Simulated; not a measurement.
# Al2, r2SCAN: a self-consistent calculation at fixed positions

Program: an electronic-structure code (development build), plane waves with its own PAW datasets. The cell is a known structure type with other elements put in, at an estimated volume. It was generated, and needn't be a real material.

## Input

Lengths are in Å, energies in eV and positions fractional. Keys for the starting density, mixing and convergence are left out.

```yaml
crystal:
  lattice:
    - [1.376597, 2.384331, 0.0]
    - [-1.376597, 2.384331, 0.0]
    - [0.0, 0.0, 4.314493]
  atoms:
    - { symbol: Al, position: [0.33333, 0.33334, 0.25] }
    - { symbol: Al, position: [0.66666, 0.66667, 0.75] }
kpoints:
  mp_grid: { grid: [7, 7, 4], shift: [0.0, 0.0, 0.0] }
magnetization:
  spin_polarized: false
scf:
  occupations: { method: cold, width: 0.167 }
  lower_state_search: "off"
hamiltonian:
  pseudopotentials: { kind: paw }
  xc: r2scan
basis:
  ecutwfc: 500
```

## Result

- Free energy: -1080.5474 eV per cell, -540.2737 eV per atom (its zero depends on the PAW datasets)
- Energy extrapolated to zero smearing: -1080.5444 eV per cell
- Valence electrons: 6
- k-points at the start of the run: 24
- Spin: not polarised

Electrons near each atom are the smooth valence density's integral over a sphere (radii in Å: Al 1.40). The spheres may overlap, only waves up to 11 Å⁻¹ are summed, and the values aren't ionic charges.

| Atom | Electrons |
|---|---|
| Al 1 | 2.43 |
| Al 2 | 2.43 |

Long-wave Fourier components of the smooth valence density, as its integral over the cell times exp(-iG·r), in electrons:

| h k l | d, Å | Re | Im |
|---|---|---|---|
| 1 1 0 | 2.384 | -0.04 | 0.00 |
| 0 1 0 | 2.384 | -0.04 | 0.00 |
| 1 0 0 | 2.384 | -0.04 | 0.00 |
| 0 0 2 | 2.157 | 0.21 | 0.00 |
| 1 1 1 | 2.087 | -0.23 | 0.00 |
| 1 1 -1 | 2.087 | 0.23 | 0.00 |
| 0 1 1 | 2.087 | 0.23 | 0.00 |
| 0 1 -1 | 2.087 | -0.23 | 0.00 |
| 1 0 1 | 2.087 | 0.23 | 0.00 |
| 1 0 -1 | 2.087 | -0.23 | 0.00 |
| 1 1 2 | 1.600 | -0.13 | 0.00 |
| 1 1 -2 | 1.600 | -0.13 | 0.00 |
| 0 1 2 | 1.600 | -0.13 | 0.00 |
| 0 1 -2 | 1.600 | -0.13 | 0.00 |

This state isn't known to be the ground state.
